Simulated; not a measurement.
# Zn2W2O8, r2SCAN: a self-consistent calculation at fixed positions

Program: an electronic-structure code (development build), plane waves with its own PAW datasets. The cell is disordered. It was generated, and needn't be a real material.

## Input

Lengths are in Å, energies in eV and positions fractional. Keys for the starting density, mixing and convergence are left out.

```yaml
crystal:
  lattice:
    - [5.393559, -0.063457, 0.413709]
    - [0.234016, 4.417042, -0.758114]
    - [-0.414142, 0.23049, 5.717383]
  atoms:
    - { symbol: Zn, position: [0.597699, 0.973491, 0.263583] }
    - { symbol: Zn, position: [0.933517, 0.662508, 0.914154] }
    - { symbol: W, position: [0.412645, 0.377578, 0.768536] }
    - { symbol: W, position: [0.98678, 0.502625, 0.424368] }
    - { symbol: O, position: [0.93757, 0.119709, 0.086339] }
    - { symbol: O, position: [0.69076, 0.398661, 0.102768] }
    - { symbol: O, position: [0.305354, 0.905974, 0.965734] }
    - { symbol: O, position: [0.522508, 0.459504, 0.37203] }
    - { symbol: O, position: [0.232661, 0.885359, 0.655095] }
    - { symbol: O, position: [0.176021, 0.983422, 0.271657] }
    - { symbol: O, position: [0.325169, 0.624294, 0.167865] }
    - { symbol: O, position: [0.620572, 0.790765, 0.602035] }
kpoints:
  mp_grid: { grid: [4, 4, 3], shift: [0.5, 0.0, 0.0] }
magnetization:
  spin_polarized: false
scf:
  occupations: { method: fermi_dirac }
  lower_state_search: "off"
hamiltonian:
  pseudopotentials: { kind: paw }
  xc: r2scan
basis:
  ecutwfc: 500
```

## Result

- Free energy: -31962.2323 eV per cell, -2663.5194 eV per atom (its zero depends on the PAW datasets)
- Energy extrapolated to zero smearing: -31962.1093 eV per cell
- Valence electrons: 100
- k-points at the start of the run: 24
- Spin: not polarised

Electrons near each atom are the smooth valence density's integral over a sphere (radii in Å: Zn 1.40, W 1.40, O 0.95). The spheres may overlap, only waves up to 11 Å⁻¹ are summed, and the values aren't ionic charges.

| Atom | Electrons |
|---|---|
| Zn 1 | 11.12 |
| Zn 2 | 11.13 |
| W 3 | 11.70 |
| W 4 | 11.76 |
| O 5 | 5.48 |
| O 6 | 5.55 |
| O 7 | 5.47 |
| O 8 | 5.51 |
| O 9 | 5.43 |
| O 10 | 5.45 |
| O 11 | 5.52 |
| O 12 | 5.46 |

Long-wave Fourier components of the smooth valence density, as its integral over the cell times exp(-iG·r), in electrons:

| h k l | d, Å | Re | Im |
|---|---|---|---|
| 0 0 1 | 5.686 | 4.44 | -10.2 |
| 1 0 0 | 5.408 | -4.88 | -3.16 |
| 0 1 0 | 4.446 | -6.96 | 10.8 |
| 1 0 1 | 3.933 | 12.1 | 0.68 |
| 1 0 -1 | 3.904 | -3.03 | 0.07 |
| 0 1 -1 | 3.753 | 7.22 | 7.29 |
| 1 1 0 | 3.483 | -1.18 | 0.07 |
| 1 -1 0 | 3.388 | -6.52 | -9.42 |
| 0 1 1 | 3.297 | -0.17 | -6.55 |
| 1 1 -1 | 3.111 | 14.7 | 5.76 |
| 1 -1 1 | 3.056 | 10.4 | 3.61 |
| 1 1 1 | 2.847 | 3.08 | -1.62 |
| 0 0 2 | 2.843 | -6.55 | 3.31 |
| 1 -1 -1 | 2.784 | -10.1 | -16.4 |

This state isn't known to be the ground state.
